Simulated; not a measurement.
# YSb2Rh2, PBE: a self-consistent calculation at fixed positions

Program: an electronic-structure code (development build), plane waves with its own PAW datasets. The cell is a known structure type with other elements put in, then strained and with its atoms displaced. It was generated, and needn't be a real material.

## Input

Lengths are in Å, energies in eV and positions fractional. Keys for the starting density, mixing and convergence are left out.

```yaml
crystal:
  lattice:
    - [0.030012, 4.405266, 0.059063]
    - [4.360482, 0.030012, 0.024933]
    - [2.164234, 2.144174, -5.619909]
  atoms:
    - { symbol: "Y", position: [0.923338, 0.982885, 0.021624] }
    - { symbol: Sb, position: [0.348696, 0.435221, 0.224703] }
    - { symbol: Sb, position: [0.642994, 0.582645, 0.757685] }
    - { symbol: Rh, position: [0.675602, 0.188514, 0.466845] }
    - { symbol: Rh, position: [0.188433, 0.691069, 0.548799] }
kpoints:
  mp_grid: { grid: [4, 5, 3], shift: [0.0, 0.0, 0.5] }
magnetization:
  spin_polarized: false
scf:
  occupations: { method: fermi_dirac, width: 0.0477 }
  lower_state_search: "off"
hamiltonian:
  pseudopotentials: { kind: paw }
  xc: pbe
basis:
  ecutwfc: 420
```

## Result

- Free energy: -29625.0976 eV per cell, -5925.0195 eV per atom (its zero depends on the PAW datasets)
- Energy extrapolated to zero smearing: -29625.0830 eV per cell
- Valence electrons: 75
- k-points at the start of the run: 31
- Spin: not polarised

Electrons near each atom are the smooth valence density's integral over a sphere (radii in Å: Y 1.40, Sb 1.40, Rh 1.40). The spheres may overlap, only waves up to 11 Å⁻¹ are summed, and the values aren't ionic charges.

| Atom | Electrons |
|---|---|
| Y 1 | 8.78 |
| Sb 2 | 13.40 |
| Sb 3 | 13.49 |
| Rh 4 | 16.29 |
| Rh 5 | 16.43 |

Long-wave Fourier components of the smooth valence density, as its integral over the cell times exp(-iG·r), in electrons:

| h k l | d, Å | Re | Im |
|---|---|---|---|
| 0 0 1 | 5.660 | -17.6 | 0.39 |
| 1 0 0 | 4.141 | -7.99 | 2.48 |
| 0 1 0 | 4.084 | -12.5 | 1.90 |
| 1 0 1 | 4.068 | -4.93 | 3.72 |
| 0 1 1 | 4.054 | -11.3 | -2.43 |
| 1 1 1 | 3.119 | 7.75 | -11.8 |
| 1 -1 0 | 3.078 | -0.84 | 2.22 |
| 1 0 -1 | 2.903 | 12.6 | 0.44 |
| 0 1 -1 | 2.869 | 15.4 | 2.68 |
| 0 1 2 | 2.838 | 27.8 | 2.79 |
| 0 0 2 | 2.830 | 5.80 | -4.91 |
| 1 0 2 | 2.829 | 1.52 | -1.53 |
| 1 1 0 | 2.763 | 20.6 | 16.9 |
| 1 -1 -1 | 2.716 | 17.3 | 4.00 |

This state isn't known to be the ground state.
